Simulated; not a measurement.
# Lu2Sr2Cu2S6, r2SCAN: a self-consistent calculation at fixed positions

Program: an electronic-structure code (development build), plane waves with its own PAW datasets. The cell is strained, with displaced atoms. It was generated, and needn't be a real material.

## Input

Lengths are in Å, energies in eV and positions fractional. Keys for the starting density, mixing and convergence are left out.

```yaml
crystal:
  lattice:
    - [3.890588, 0.079615, 0.018132]
    - [1.813482, -6.66268, 0.106943]
    - [-0.046457, 0.151468, -10.609169]
  atoms:
    - { symbol: Lu, position: [0.980031, 0.00752, 0.991008] }
    - { symbol: Lu, position: [0.982145, 0.985577, 0.491907] }
    - { symbol: Sr, position: [0.801022, 0.499174, 0.739389] }
    - { symbol: Sr, position: [0.217789, 0.511519, 0.257852] }
    - { symbol: Cu, position: [0.482496, 0.068926, 0.747613] }
    - { symbol: Cu, position: [0.54425, 0.951546, 0.239934] }
    - { symbol: S, position: [0.31625, 0.273687, 0.939041] }
    - { symbol: S, position: [0.628997, 0.741396, 0.433937] }
    - { symbol: S, position: [0.649534, 0.758219, 0.065489] }
    - { symbol: S, position: [0.390068, 0.264227, 0.550533] }
    - { symbol: S, position: [0.109898, 0.850981, 0.752644] }
    - { symbol: S, position: [0.932465, 0.150236, 0.256505] }
kpoints:
  mp_grid: { grid: [5, 3, 2], shift: [0.5, 0.5, 0.5] }
magnetization:
  spin_polarized: false
scf:
  occupations: { method: fermi_dirac, width: 0.0246 }
  lower_state_search: "off"
hamiltonian:
  pseudopotentials: { kind: paw }
  xc: r2scan
basis:
  ecutwfc: 500
```

## Result

- Free energy: -55316.8157 eV per cell, -4609.7346 eV per atom (its zero depends on the PAW datasets)
- Energy extrapolated to zero smearing: -55316.8157 eV per cell
- Valence electrons: 144
- k-points at the start of the run: 15
- Spin: not polarised

Electrons near each atom are the smooth valence density's integral over a sphere (radii in Å: Lu 1.40, Sr 1.40, Cu 1.40, S 1.32). The spheres may overlap, only waves up to 11 Å⁻¹ are summed, and the values aren't ionic charges.

| Atom | Electrons |
|---|---|
| Lu 1 | 22.84 |
| Lu 2 | 22.84 |
| Sr 3 | 7.95 |
| Sr 4 | 7.96 |
| Cu 5 | 18.53 |
| Cu 6 | 18.76 |
| S 7 | 5.40 |
| S 8 | 5.48 |
| S 9 | 5.47 |
| S 10 | 5.37 |
| S 11 | 5.44 |
| S 12 | 5.46 |

Long-wave Fourier components of the smooth valence density, as the integral over the cell of the density times exp(-iG·r), in electrons:

| h k l | d, Å | Re | Im |
|---|---|---|---|
| 0 0 1 | 10.605 | -0.41 | -0.51 |
| 0 1 0 | 6.696 | 67.1 | -0.62 |
| 0 1 -1 | 5.738 | -10.8 | -1.12 |
| 0 1 1 | 5.589 | 14.5 | -3.21 |
| 0 0 2 | 5.303 | -1.73 | 2.72 |
| 0 1 -2 | 4.217 | 15.5 | -0.04 |
| 0 1 2 | 4.099 | 16.8 | 3.62 |
| 1 0 0 | 3.775 | 7.15 | 6.15 |
| 1 1 0 | 3.694 | 0.29 | 9.57 |
| 1 0 -1 | 3.558 | -2.50 | -0.37 |
| 1 0 1 | 3.555 | 3.59 | -0.12 |
| 0 0 3 | 3.535 | -0.66 | -0.50 |
| 1 1 -1 | 3.508 | -1.14 | -3.31 |
| 1 1 1 | 3.470 | -2.20 | -1.98 |

This state isn't known to be the ground state.
